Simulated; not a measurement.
# Se2YRb, r2SCAN: a self-consistent calculation at fixed positions

Program: an electronic-structure code (development build), plane waves with its own PAW datasets. The cell is a known structure type with other elements put in, at an estimated volume, with no exact symmetry. It was generated, and needn't be a real material.

## Input

Lengths are in Å, energies in eV and positions fractional. Keys for the starting density, mixing and convergence are left out.

```yaml
crystal:
  lattice:
    - [2.0932865, 3.62721249, 0.0001221]
    - [-2.09196138, 3.62644784, -0.00203373]
    - [0.00353, -2.41991917, 7.70456265]
  atoms:
    - { symbol: Se, position: [0.212519, 0.265831, 0.690239] }
    - { symbol: Se, position: [0.706614, 0.809172, 0.271654] }
    - { symbol: "Y", position: [0.51355, 0.463699, 0.52894] }
    - { symbol: Rb, position: [0.042437, 0.984468, 0.991832] }
kpoints:
  mp_grid: { grid: [5, 5, 3], shift: [0.0, 0.0, 0.0] }
magnetization:
  spin_polarized: false
scf:
  occupations: { method: methfessel_paxton, width: 0.054 }
  lower_state_search: "off"
hamiltonian:
  pseudopotentials: { kind: paw }
  xc: r2scan
basis:
  ecutwfc: 500
```

## Result

- Free energy: -18101.0489 eV per cell, -4525.2622 eV per atom (its zero depends on the PAW datasets)
- Energy extrapolated to zero smearing: -18101.0489 eV per cell
- Valence electrons: 52
- k-points at the start of the run: 38
- Spin: not polarised

Electrons near each atom are the smooth valence density's integral over a sphere (radii in Å: Se 1.40, Y 1.40, Rb 1.40). The spheres may overlap, only waves up to 11 Å⁻¹ are summed, and the values aren't ionic charges.

| Atom | Electrons |
|---|---|
| Se 1 | 15.32 |
| Se 2 | 15.08 |
| Y 3 | 8.84 |
| Rb 4 | 7.52 |

Long-wave Fourier components of the smooth valence density, as its integral over the cell times exp(-iG·r), in electrons:

| h k l | d, Å | Re | Im |
|---|---|---|---|
| 0 0 1 | 7.704 | -9.15 | 1.05 |
| 0 0 2 | 3.852 | -9.87 | -6.98 |
| 1 1 -1 | 3.583 | 2.48 | -3.42 |
| 1 0 0 | 3.582 | -1.67 | -0.94 |
| 0 1 0 | 3.580 | 2.26 | -1.74 |
| 1 1 0 | 3.460 | -12.9 | -0.36 |
| 0 1 -1 | 3.459 | -11.8 | 10.9 |
| 1 0 -1 | 3.459 | -12.2 | -4.06 |
| 1 1 -2 | 3.072 | 28.9 | -3.12 |
| 1 0 1 | 3.072 | 29.5 | 5.62 |
| 0 1 1 | 3.069 | 30.0 | -1.48 |
| 0 1 -2 | 2.854 | 6.75 | -6.39 |
| 1 1 1 | 2.853 | 6.63 | 0.76 |
| 1 0 -2 | 2.852 | 9.62 | -2.58 |

This state isn't known to be the ground state.
